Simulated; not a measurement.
# MgPbLi2, PBE: a self-consistent calculation at fixed positions

Program: an electronic-structure code (development build), plane waves with its own PAW datasets. The cell is strained, with displaced atoms. It was generated, and needn't be a real material.

## Input

Lengths are in Å, energies in eV and positions fractional. Keys for the starting density, mixing and convergence are left out.

```yaml
crystal:
  lattice:
    - [-0.018745, 3.44459, 3.45199]
    - [3.439747, -0.001524, 3.434769]
    - [3.439062, 3.426685, -0.00084]
  atoms:
    - { symbol: Mg, position: [0.973947, 0.00481, 0.936455] }
    - { symbol: Pb, position: [0.505353, 0.477147, 0.548875] }
    - { symbol: Li, position: [0.320737, 0.211652, 0.255723] }
    - { symbol: Li, position: [0.836482, 0.745729, 0.66188] }
kpoints:
  mp_grid: { grid: [5, 5, 5], shift: [0.0, 0.5, 0.5] }
magnetization:
  spin_polarized: false
scf:
  occupations: { method: fermi_dirac }
  lower_state_search: "off"
hamiltonian:
  pseudopotentials: { kind: paw }
  xc: pbe
basis:
  ecutwfc: 420
```

## Result

- Free energy: -14240.2175 eV per cell, -3560.0544 eV per atom (its zero depends on the PAW datasets)
- Energy extrapolated to zero smearing: -14240.1962 eV per cell
- Valence electrons: 30
- k-points at the start of the run: 63
- Spin: not polarised

Electrons near each atom are the smooth valence density's integral over a sphere (radii in Å: Mg 1.40, Pb 1.40, Li 1.40). The spheres may overlap, only waves up to 11 Å⁻¹ are summed, and the values aren't ionic charges.

| Atom | Electrons |
|---|---|
| Mg 1 | 8.86 |
| Pb 2 | 12.13 |
| Li 3 | 2.72 |
| Li 4 | 2.73 |

Long-wave Fourier components of the smooth valence density, as the integral over the cell of the density times exp(-iG·r), in electrons:

| h k l | d, Å | Re | Im |
|---|---|---|---|
| 1 0 0 | 3.996 | -1.65 | 1.53 |
| 0 1 0 | 3.970 | -1.15 | -1.55 |
| 0 0 1 | 3.969 | -3.10 | 5.65 |
| 1 1 1 | 3.967 | -2.01 | 5.85 |
| 0 1 1 | 3.449 | 11.8 | -0.19 |
| 1 1 0 | 3.444 | 12.3 | 3.34 |
| 1 0 1 | 3.436 | 10.6 | 2.07 |
| 1 0 -1 | 2.443 | 14.0 | -2.05 |
| 1 -1 0 | 2.441 | 14.5 | -1.68 |
| 2 1 1 | 2.438 | 13.1 | 1.01 |
| 1 2 1 | 2.430 | 14.6 | 2.90 |
| 1 1 2 | 2.427 | 11.7 | 2.86 |
| 0 1 -1 | 2.427 | 13.9 | -0.57 |
| 1 -1 -1 | 2.086 | 0.83 | -1.21 |

This state isn't known to be the ground state.
